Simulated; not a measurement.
# PtYbF2, Hartree-Fock: a self-consistent calculation at fixed positions

Program: an electronic-structure code (development build), plane waves with its own PAW datasets. The cell is a known structure type with other elements put in, then strained and with its atoms displaced. It was generated, and needn't be a real material.

## Input

Lengths are in Å, energies in eV and positions fractional. Keys for the starting density, mixing and convergence are left out.

```yaml
crystal:
  lattice:
    - [3.347059, 0.003246, 6.2e-05]
    - [-1.670718, 2.907361, -0.00289]
    - [-1.672482, 0.962091, 6.011481]
  atoms:
    - { symbol: Pt, position: [0.998278, 0.007736, 0.999308], spin: 0.0 }
    - { symbol: Yb, position: [0.487389, 0.485147, 0.498306], spin: 1.0 }
    - { symbol: F, position: [0.10891, 0.898701, 0.327492], spin: 0.0 }
    - { symbol: F, position: [0.886957, 0.097581, 0.667706], spin: 0.0 }
kpoints:
  mp_grid: { grid: [4, 4, 2], shift: [0, 0, 0] }
magnetization:
  spin_polarized: true
scf:
  occupations: { method: fermi_dirac }
hamiltonian:
  pseudopotentials: { kind: paw }
  xc: hf
basis:
  ecutwfc: 420
```

## Result

The hybrid ran on the mesh above. Its free energy and density were then corrected to a 6×6×3 mesh, by adding the change that a PBE run showed between the two meshes.

- Free energy: -27662.8166 eV per cell, -6915.7042 eV per atom (its zero depends on the PAW datasets)
- Valence electrons: 56
- k-points at the start of the run: 20
- Spin: collinear, with every site's spin moment under 0.01 μB

Electrons near each atom are the smooth valence density's integral over a sphere (radii in Å: Pt 1.40, Yb 1.40, F 0.96). The spheres may overlap, only waves up to 11 Å⁻¹ are summed, and the values aren't ionic charges.

| Atom | Electrons |
|---|---|
| Pt 1 | 17.21 |
| Yb 2 | 22.49 |
| F 3 | 6.99 |
| F 4 | 6.98 |

Long-wave Fourier components of the smooth valence density, as its integral over the cell times exp(-iG·r), in electrons:

| h k l | d, Å | Re | Im |
|---|---|---|---|
| 0 0 1 | 6.013 | -11.6 | -0.25 |
| 0 0 2 | 3.006 | 22.4 | 0.28 |
| 0 1 0 | 2.873 | 2.96 | -1.92 |
| 1 0 0 | 2.866 | 2.45 | -1.06 |
| 1 -1 -1 | 2.862 | 2.00 | 0.86 |
| 0 1 1 | 2.767 | 27.1 | 1.24 |
| 1 0 -1 | 2.765 | 27.9 | 1.15 |
| 1 -1 0 | 2.761 | 28.5 | 0.38 |
| 0 1 -1 | 2.447 | 14.4 | 0.76 |
| 1 0 1 | 2.440 | 14.1 | 1.18 |
| 1 -1 -2 | 2.437 | 14.0 | 0.20 |
| 1 0 -2 | 2.263 | -14.5 | -0.62 |
| 0 1 2 | 2.262 | -14.2 | -2.24 |
| 1 -1 1 | 2.261 | -14.7 | 0.41 |

A later search on this cell and these settings reached a state 32 meV per atom lower, so the state above isn't the ground state.
